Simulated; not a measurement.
# As3Sb3S2Li4, r2SCAN: a self-consistent calculation at fixed positions

Program: an electronic-structure code (development build), plane waves with its own PAW datasets. The cell is a stack of two films. It was generated, and needn't be a real material.

## Input

Lengths are in Å, energies in eV and positions fractional. Keys for the starting density, mixing and convergence are left out.

```yaml
crystal:
  lattice:
    - [3.962231, -0.079139, -0.037939]
    - [-1.90955, -3.76725, -0.072209]
    - [-0.163191, 0.433706, 16.570461]
  atoms:
    - { symbol: As, position: [0.172582, 0.985573, 0.04585] }
    - { symbol: As, position: [0.438513, 0.705702, 0.246432] }
    - { symbol: As, position: [0.926269, 0.50287, 0.464261] }
    - { symbol: Sb, position: [0.88816, 0.396093, 0.144481] }
    - { symbol: Sb, position: [0.17736, 0.054231, 0.351687] }
    - { symbol: Sb, position: [0.645997, 0.86391, 0.543528] }
    - { symbol: S, position: [0.970609, 0.104292, 0.723761] }
    - { symbol: S, position: [0.373568, 0.882039, 0.893048] }
    - { symbol: Li, position: [0.389938, 0.814718, 0.768522] }
    - { symbol: Li, position: [0.69326, 0.450913, 0.939135] }
    - { symbol: Li, position: [0.763025, 0.519289, 0.669053] }
    - { symbol: Li, position: [0.042742, 0.121066, 0.857671] }
kpoints:
  mp_grid: { grid: [5, 5, 1], shift: [0.5, 0.0, 0.0] }
magnetization:
  spin_polarized: false
scf:
  occupations: { method: gaussian, width: 0.0322 }
  lower_state_search: "off"
hamiltonian:
  pseudopotentials: { kind: paw }
  xc: r2scan
basis:
  ecutwfc: 500
```

## Result

- Free energy: -36728.2149 eV per cell, -3060.6846 eV per atom (its zero depends on the PAW datasets)
- Energy extrapolated to zero smearing: -36728.2138 eV per cell
- Valence electrons: 114
- k-points at the start of the run: 13
- Spin: not polarised

Electrons near each atom are the smooth valence density's integral over a sphere (radii in Å: As 1.40, Sb 1.40, S 1.32, Li 1.40). The spheres may overlap, only waves up to 11 Å⁻¹ are summed, and the values aren't ionic charges.

| Atom | Electrons |
|---|---|
| As 1 | 13.84 |
| As 2 | 13.98 |
| As 3 | 14.02 |
| Sb 4 | 13.00 |
| Sb 5 | 12.95 |
| Sb 6 | 13.07 |
| S 7 | 5.41 |
| S 8 | 5.49 |
| Li 9 | 3.28 |
| Li 10 | 2.77 |
| Li 11 | 2.76 |
| Li 12 | 3.37 |

Long-wave Fourier components of the smooth valence density, as its integral over the cell times exp(-iG·r), in electrons:

| h k l | d, Å | Re | Im |
|---|---|---|---|
| 0 0 1 | 16.553 | -6.66 | -23.3 |
| 0 0 2 | 8.277 | 8.15 | -3.12 |
| 0 0 3 | 5.518 | -10.1 | -4.33 |
| 0 0 4 | 4.138 | 8.99 | -4.88 |
| 0 1 0 | 3.801 | 9.46 | 10.7 |
| 0 1 -1 | 3.745 | 5.11 | -14.5 |
| 0 1 1 | 3.665 | 7.69 | -0.35 |
| 1 0 0 | 3.568 | 11.6 | -3.32 |
| 0 1 -2 | 3.521 | 2.82 | -6.46 |
| 1 0 -1 | 3.516 | 10.8 | -11.4 |
| 1 0 1 | 3.460 | -8.93 | -17.0 |
| 1 -1 0 | 3.458 | -8.38 | -1.71 |
| 0 1 2 | 3.391 | 4.43 | 5.56 |
| 1 -1 1 | 3.390 | -3.67 | -6.07 |

This state isn't known to be the ground state.
